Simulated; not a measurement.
# Cd4Sb4Ca2, RPBE: a self-consistent calculation at fixed positions

Program: an electronic-structure code (development build), plane waves with its own PAW datasets. The cell is strained, with displaced atoms. It was generated, and needn't be a real material.

## Input

Lengths are in Å, energies in eV and positions fractional. Keys for the starting density, mixing and convergence are left out.

```yaml
crystal:
  lattice:
    - [6.946438, 4.005399, 0.021951]
    - [-2.298071, 3.975247, 0.002763]
    - [2.339862, 4.004588, 7.494591]
  atoms:
    - { symbol: Cd, position: [0.323812, 0.700137, 0.637831] }
    - { symbol: Cd, position: [0.849733, 0.207911, 0.62193] }
    - { symbol: Cd, position: [0.148994, 0.799186, 0.379964] }
    - { symbol: Cd, position: [0.632482, 0.303023, 0.375314] }
    - { symbol: Sb, position: [0.047352, 0.360085, 0.22232] }
    - { symbol: Sb, position: [0.558892, 0.892014, 0.21984] }
    - { symbol: Sb, position: [0.443134, 0.120877, 0.769173] }
    - { symbol: Sb, position: [0.932155, 0.609466, 0.767594] }
    - { symbol: Ca, position: [0.002031, 0.981485, 0.973563] }
    - { symbol: Ca, position: [0.507551, 0.522954, 0.019681] }
kpoints:
  mp_grid: { grid: [3, 4, 3], shift: [0.5, 0.0, 0.5] }
magnetization:
  spin_polarized: false
scf:
  occupations: { method: fermi_dirac }
  lower_state_search: "off"
hamiltonian:
  pseudopotentials: { kind: paw }
  xc: rpbe
basis:
  ecutwfc: 420
```

## Result

- Free energy: -62669.7101 eV per cell, -6266.9710 eV per atom (its zero depends on the PAW datasets)
- Energy extrapolated to zero smearing: -62669.7054 eV per cell
- Valence electrons: 160
- k-points at the start of the run: 19
- Spin: not polarised

Electrons near each atom are the smooth valence density's integral over a sphere (radii in Å: Cd 1.40, Sb 1.40, Ca 1.40). The spheres may overlap, only waves up to 11 Å⁻¹ are summed, and the values aren't ionic charges.

| Atom | Electrons |
|---|---|
| Cd 1 | 18.73 |
| Cd 2 | 18.74 |
| Cd 3 | 18.71 |
| Cd 4 | 18.72 |
| Sb 5 | 13.19 |
| Sb 6 | 13.28 |
| Sb 7 | 13.21 |
| Sb 8 | 13.31 |
| Ca 9 | 8.45 |
| Ca 10 | 8.47 |

Long-wave Fourier components of the smooth valence density, as its integral over the cell times exp(-iG·r), in electrons:

| h k l | d, Å | Re | Im |
|---|---|---|---|
| 0 0 1 | 7.482 | -26.6 | 1.79 |
| 1 0 1 | 7.084 | -0.19 | 5.89 |
| 1 0 0 | 7.052 | 1.05 | -0.69 |
| 0 1 1 | 4.391 | -1.41 | 1.89 |
| 0 1 0 | 4.388 | -0.03 | -0.46 |
| 1 0 2 | 4.246 | 2.03 | 1.33 |
| 1 0 -1 | 4.225 | -3.25 | -2.23 |
| 2 0 1 | 4.009 | -37.5 | -5.96 |
| 1 -1 0 | 3.986 | -43.5 | -3.55 |
| 1 1 1 | 3.983 | -37.3 | -3.29 |
| 0 0 2 | 3.741 | -28.3 | -1.94 |
| 2 0 2 | 3.542 | 31.2 | 0.52 |
| 2 0 0 | 3.526 | 23.3 | -1.99 |
| 1 1 2 | 3.521 | 23.3 | 3.51 |

This state isn't known to be the ground state.
